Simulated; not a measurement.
# Ge4N4O2Si, a composed functional: a self-consistent calculation at fixed positions

Program: an electronic-structure code (development build), plane waves with its own PAW datasets. The cell is a crystal's, with a point defect. It was generated, and needn't be a real material.

## Input

Lengths are in Å, energies in eV and positions fractional. Keys for the starting density, mixing and convergence are left out.

```yaml
crystal:
  lattice:
    - [4.907789, 3.030568, -0.002833]
    - [4.916834, -3.045226, -0.01026]
    - [0.007175, -0.006595, -5.342505]
  atoms:
    - { symbol: Ge, position: [0.368718, 0.016776, 0.640699] }
    - { symbol: Ge, position: [0.656402, 0.971645, 0.137009] }
    - { symbol: Ge, position: [0.985039, 0.67607, 0.672582] }
    - { symbol: Ge, position: [0.004357, 0.32741, 0.137131] }
    - { symbol: "N", position: [0.344316, 0.039024, 0.306311] }
    - { symbol: "N", position: [0.641062, 0.912927, 0.778165] }
    - { symbol: "N", position: [0.929903, 0.645072, 0.324152] }
    - { symbol: "N", position: [0.038676, 0.3647, 0.79793] }
    - { symbol: O, position: [0.22164, 0.800298, 0.761686] }
    - { symbol: O, position: [0.684331, 0.316523, 0.262903] }
    - { symbol: Si, position: [0.37342, 0.663546, 0.130915] }
kpoints:
  mp_grid: { grid: [4, 4, 4], shift: [0.5, 0.0, 0.0] }
magnetization:
  spin_polarized: false
scf:
  occupations: { method: fermi_dirac }
  lower_state_search: "off"
hamiltonian:
  pseudopotentials: { kind: paw }
  xc: { exchange: r2scan, correlation: pbe }
basis:
  ecutwfc: 500
```

## Result

- Free energy: -20517.7116 eV per cell, -1865.2465 eV per atom (its zero depends on the PAW datasets)
- Energy extrapolated to zero smearing: -20517.6460 eV per cell
- Valence electrons: 92
- k-points at the start of the run: 32
- Spin: not polarised

Electrons near each atom are the smooth valence density's integral over a sphere (radii in Å: Ge 1.40, N 1.02, O 0.95, Si 1.40). The spheres may overlap, only waves up to 11 Å⁻¹ are summed, and the values aren't ionic charges.

| Atom | Electrons |
|---|---|
| Ge 1 | 14.47 |
| Ge 2 | 13.32 |
| Ge 3 | 13.93 |
| Ge 4 | 13.43 |
| N 5 | 5.05 |
| N 6 | 5.31 |
| N 7 | 4.87 |
| N 8 | 4.99 |
| O 9 | 5.75 |
| O 10 | 5.60 |
| Si 11 | 2.92 |

Long-wave Fourier components of the smooth valence density, as its integral over the cell times exp(-iG·r), in electrons:

| h k l | d, Å | Re | Im |
|---|---|---|---|
| 0 0 1 | 5.343 | 2.62 | 0.24 |
| 0 1 0 | 5.174 | 13.2 | 4.65 |
| 1 0 0 | 5.161 | 9.16 | 0.62 |
| 1 1 0 | 4.912 | -30.6 | -2.83 |
| 0 1 1 | 3.723 | -20.1 | -5.07 |
| 1 0 -1 | 3.713 | -14.4 | 5.19 |
| 1 0 1 | 3.711 | 18.4 | 13.0 |
| 0 1 -1 | 3.710 | 17.0 | -11.8 |
| 1 1 1 | 3.621 | -1.76 | -4.90 |
| 1 1 -1 | 3.611 | 4.57 | 2.22 |
| 1 -1 0 | 3.038 | -28.7 | -3.64 |
| 1 2 0 | 2.886 | -30.5 | -1.43 |
| 2 1 0 | 2.879 | -20.1 | -2.09 |
| 0 0 2 | 2.671 | -27.7 | -25.8 |

This state isn't known to be the ground state.
